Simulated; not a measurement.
# Th, r2SCAN: a self-consistent calculation at fixed positions

Program: an electronic-structure code (development build), plane waves with its own PAW datasets. The system is an isolated atom, molecule or cluster in a periodic box.

## Input

Lengths are in Å, energies in eV and positions fractional. Keys for the starting density, mixing and convergence are left out.

```yaml
crystal:
  lattice:
    - [11.35037, 0.0, 0.0]
    - [0.0, 9.776343, 0.0]
    - [0.0, 0.0, 11.30263]
  atoms:
    - { symbol: Th, position: [0.929281, 0.826258, 0.384373] }
kpoints:
  mp_grid: { grid: [1, 1, 1], shift: [0.0, 0.0, 0.0] }
magnetization:
  spin_polarized: false
scf:
  occupations: { method: fermi_dirac }
  lower_state_search: "off"
hamiltonian:
  pseudopotentials: { kind: paw }
  xc: r2scan
basis:
  ecutwfc: 500
```

## Result

- Free energy: -13237.6178 eV per cell, -13237.6178 eV per atom (its zero depends on the PAW datasets)
- Energy extrapolated to zero smearing: -13237.3892 eV per cell
- Valence electrons: 12
- k-points at the start of the run: 1
- Spin: not polarised

Electrons near each atom are the smooth valence density's integral over a sphere (radii in Å: Th 1.40). The spheres may overlap, only waves up to 11 Å⁻¹ are summed, and the values aren't ionic charges.

| Atom | Electrons |
|---|---|
| Th 1 | 8.35 |

Long-wave Fourier components of the smooth valence density, as its integral over the cell times exp(-iG·r), in electrons:

| h k l | d, Å | Re | Im |
|---|---|---|---|
| 1 0 0 | 11.350 | 9.76 | 4.65 |
| 0 0 1 | 11.303 | -8.08 | -7.18 |
| 0 1 0 | 9.776 | 4.80 | 9.25 |
| 1 0 1 | 8.009 | -3.81 | -9.01 |
| 1 0 -1 | 8.009 | -9.39 | 2.72 |
| 1 1 0 | 7.407 | 0.33 | 9.45 |
| 1 -1 0 | 7.407 | 7.54 | -5.70 |
| 0 1 1 | 7.394 | 2.31 | -9.16 |
| 0 1 -1 | 7.394 | -8.82 | -3.37 |
| 1 1 1 | 6.196 | 5.48 | -6.63 |
| 1 1 -1 | 6.196 | -5.93 | -6.23 |
| 1 -1 1 | 6.196 | -8.57 | -0.68 |
| 1 -1 -1 | 6.196 | -1.68 | 8.43 |
| 2 0 0 | 5.675 | 5.19 | 6.39 |

This state isn't known to be the ground state.
